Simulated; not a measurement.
# Ba2Mg2F7, a composed functional: a self-consistent calculation at fixed positions

Program: an electronic-structure code (development build), plane waves with its own PAW datasets. The cell is a crystal's, with a point defect. It was generated, and needn't be a real material.

## Input

Lengths are in Å, energies in eV and positions fractional. Keys for the starting density, mixing and convergence are left out.

```yaml
crystal:
  lattice:
    - [4.138447, -0.003518, -0.003226]
    - [2.075408, -7.279434, -0.001672]
    - [0.004552, -4.8e-05, -5.840896]
  atoms:
    - { symbol: Ba, position: [0.832507, 0.308931, 0.461436] }
    - { symbol: Ba, position: [0.168751, 0.689152, 0.978458] }
    - { symbol: Mg, position: [0.431637, 0.172012, 0.014581] }
    - { symbol: Mg, position: [0.586171, 0.845337, 0.512507] }
    - { symbol: F, position: [0.723173, 0.616721, 0.675098] }
    - { symbol: F, position: [0.32057, 0.347799, 0.709918] }
    - { symbol: F, position: [0.646891, 0.676437, 0.232288] }
    - { symbol: F, position: [0.512401, 0.048603, 0.294597] }
    - { symbol: F, position: [0.528822, 0.97815, 0.805191] }
    - { symbol: F, position: [0.952675, 0.129278, 0.98949] }
    - { symbol: F, position: [0.05837, 0.834885, 0.535464] }
kpoints:
  mp_grid: { grid: [5, 3, 3], shift: [0.5, 0.5, 0.0] }
magnetization:
  spin_polarized: false
scf:
  occupations: { method: fermi_dirac, width: 0.0352 }
  lower_state_search: "off"
hamiltonian:
  pseudopotentials: { kind: paw }
  xc: { exchange: r2scan, correlation: pbesol }
total_charge: -1
basis:
  ecutwfc: 500
```

## Result

- Free energy: -21495.9868 eV per cell, -1954.1806 eV per atom (its zero depends on the PAW datasets)
- Energy extrapolated to zero smearing: -21495.9868 eV per cell
- Valence electrons: 90
- k-points at the start of the run: 23
- Spin: not polarised

Electrons near each atom are the smooth valence density's integral over a sphere (radii in Å: Ba 1.40, Mg 1.40, F 0.96). The spheres may overlap, only waves up to 11 Å⁻¹ are summed, and the values aren't ionic charges.

| Atom | Electrons |
|---|---|
| Ba 1 | 7.42 |
| Ba 2 | 7.40 |
| Mg 3 | 9.83 |
| Mg 4 | 9.95 |
| F 5 | 6.81 |
| F 6 | 6.78 |
| F 7 | 6.80 |
| F 8 | 6.83 |
| F 9 | 6.83 |
| F 10 | 6.78 |
| F 11 | 6.79 |

Long-wave Fourier components of the smooth valence density, as its integral over the cell times exp(-iG·r), in electrons:

| h k l | d, Å | Re | Im |
|---|---|---|---|
| 0 1 0 | 7.278 | 12.6 | 4.06 |
| 0 0 1 | 5.841 | -3.04 | 6.47 |
| 0 1 1 | 4.555 | 3.41 | -15.8 |
| 0 1 -1 | 4.555 | 3.65 | -9.13 |
| 1 1 0 | 3.982 | -17.8 | -0.16 |
| 1 0 0 | 3.979 | -16.8 | 7.14 |
| 0 2 0 | 3.639 | -11.3 | -6.60 |
| 1 1 1 | 3.293 | -1.92 | 5.10 |
| 1 0 1 | 3.291 | 5.09 | -8.64 |
| 1 1 -1 | 3.288 | 7.61 | 9.24 |
| 1 0 -1 | 3.286 | -4.71 | -12.6 |
| 1 2 0 | 3.151 | 0.41 | 3.96 |
| 1 -1 0 | 3.146 | 0.23 | -1.29 |
| 0 2 1 | 3.088 | -8.35 | -23.1 |

This state isn't known to be the ground state.
